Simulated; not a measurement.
# Hf2Co4, PBEsol: a self-consistent calculation at fixed positions

Program: an electronic-structure code (development build), plane waves with its own PAW datasets. The cell is strained, with displaced atoms. It was generated, and needn't be a real material.

## Input

Lengths are in Å, energies in eV and positions fractional. Keys for the starting density, mixing and convergence are left out.

```yaml
crystal:
  lattice:
    - [0.065103, 3.436908, 3.329154]
    - [3.571882, 0.006105, 3.388153]
    - [3.566416, 3.490441, 0.011571]
  atoms:
    - { symbol: Hf, position: [0.936756, 0.028995, 0.012615] }
    - { symbol: Hf, position: [0.215936, 0.258367, 0.31734] }
    - { symbol: Co, position: [0.685895, 0.644744, 0.550915] }
    - { symbol: Co, position: [0.087082, 0.635392, 0.657763] }
    - { symbol: Co, position: [0.677999, 0.575533, 0.144269] }
    - { symbol: Co, position: [0.650654, 0.085544, 0.679695] }
kpoints:
  mp_grid: { grid: [5, 5, 5], shift: [0.5, 0.0, 0.0] }
magnetization:
  spin_polarized: false
scf:
  occupations: { method: fermi_dirac }
  lower_state_search: "off"
hamiltonian:
  pseudopotentials: { kind: paw }
  xc: pbesol
basis:
  ecutwfc: 420
```

## Result

- Free energy: -51568.5227 eV per cell, -8594.7538 eV per atom (its zero depends on the PAW datasets)
- Energy extrapolated to zero smearing: -51568.3841 eV per cell
- Valence electrons: 120
- k-points at the start of the run: 63
- Spin: not polarised

Electrons near each atom are the smooth valence density's integral over a sphere (radii in Å: Hf 1.40, Co 1.39). The spheres may overlap, only waves up to 11 Å⁻¹ are summed, and the values aren't ionic charges.

| Atom | Electrons |
|---|---|
| Hf 1 | 24.31 |
| Hf 2 | 24.27 |
| Co 3 | 17.35 |
| Co 4 | 17.26 |
| Co 5 | 17.24 |
| Co 6 | 17.21 |

Long-wave Fourier components of the smooth valence density, as its integral over the cell times exp(-iG·r), in electrons:

| h k l | d, Å | Re | Im |
|---|---|---|---|
| 1 1 1 | 4.011 | 1.82 | 6.68 |
| 0 1 0 | 4.005 | 0.39 | -2.89 |
| 0 0 1 | 3.994 | -6.72 | -2.13 |
| 1 0 0 | 3.913 | 15.0 | 18.0 |
| 0 1 1 | 3.536 | 1.17 | 4.82 |
| 1 0 1 | 3.460 | -0.46 | 10.3 |
| 1 1 0 | 3.352 | -10.4 | 2.42 |
| 1 1 2 | 2.494 | 25.8 | -19.5 |
| 1 2 1 | 2.458 | 29.0 | -2.55 |
| 1 -1 0 | 2.452 | 25.6 | 3.66 |
| 0 1 -1 | 2.425 | 29.3 | -11.6 |
| 1 0 -1 | 2.408 | 22.1 | 6.74 |
| 2 1 1 | 2.391 | 26.1 | -0.48 |
| 1 2 2 | 2.137 | 20.1 | -23.0 |

This state isn't known to be the ground state.
